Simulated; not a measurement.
# B3GeAu2, a composed functional: a self-consistent calculation at fixed positions

Program: an electronic-structure code (development build), plane waves with its own PAW datasets. The cell is a crystal's, with a point defect. It was generated, and needn't be a real material.

## Input

Lengths are in Å, energies in eV and positions fractional. Keys for the starting density, mixing and convergence are left out.

```yaml
crystal:
  lattice:
    - [3.290668, 0.145782, -3.793536]
    - [-1.495749, 2.793046, 0.020815]
    - [3.159874, 0.124155, 3.676862]
  atoms:
    - { symbol: B, position: [0.441622, 0.669869, 0.919404] }
    - { symbol: B, position: [0.935721, 0.672165, 0.415098] }
    - { symbol: Ge, position: [0.088566, 0.338004, 0.596976] }
    - { symbol: B, position: [0.594777, 0.302516, 0.110463] }
    - { symbol: Au, position: [0.960604, 0.973946, 0.980907] }
    - { symbol: Au, position: [0.480676, 0.978669, 0.491062] }
kpoints:
  mp_grid: { grid: [4, 6, 4], shift: [0.0, 0.5, 0.0] }
magnetization:
  spin_polarized: false
scf:
  occupations: { method: cold, width: 0.0282 }
  lower_state_search: "off"
hamiltonian:
  pseudopotentials: { kind: paw }
  xc:
    exchange: { pbe: { weight: 1.0, kappa: 1.239, mu: 0.1454 } }
    correlation: pbe
basis:
  ecutwfc: 420
```

## Result

- Free energy: -30781.0862 eV per cell, -5130.1810 eV per atom (its zero depends on the PAW datasets)
- Energy extrapolated to zero smearing: -30781.0861 eV per cell
- Valence electrons: 61
- k-points at the start of the run: 48
- Spin: not polarised

Electrons near each atom are the smooth valence density's integral over a sphere (radii in Å: B 1.15, Ge 1.40, Au 1.40). The spheres may overlap, only waves up to 11 Å⁻¹ are summed, and the values aren't ionic charges.

| Atom | Electrons |
|---|---|
| B 1 | 2.93 |
| B 2 | 3.29 |
| Ge 3 | 14.23 |
| B 4 | 2.84 |
| Au 5 | 18.00 |
| Au 6 | 17.98 |

Long-wave Fourier components of the smooth valence density, as its integral over the cell times exp(-iG·r), in electrons:

| h k l | d, Å | Re | Im |
|---|---|---|---|
| 1 0 0 | 4.663 | 7.81 | -3.02 |
| 0 0 1 | 4.513 | -7.97 | 6.20 |
| 1 0 -1 | 3.733 | 11.0 | 2.35 |
| 1 -1 0 | 2.927 | -0.30 | 9.34 |
| 1 0 1 | 2.906 | 16.1 | 14.0 |
| 0 1 -1 | 2.897 | -0.10 | 7.84 |
| 0 1 0 | 2.853 | 15.6 | -3.61 |
| 1 -1 1 | 2.708 | 13.9 | -3.31 |
| 2 0 0 | 2.331 | 21.6 | -0.54 |
| 2 0 -1 | 2.316 | -7.02 | 5.13 |
| 1 1 -1 | 2.271 | 21.2 | 10.6 |
| 1 -1 -1 | 2.263 | 22.8 | -6.93 |
| 1 0 -2 | 2.260 | 5.90 | 4.36 |
| 0 0 2 | 2.256 | 20.5 | -3.92 |

This state isn't known to be the ground state.
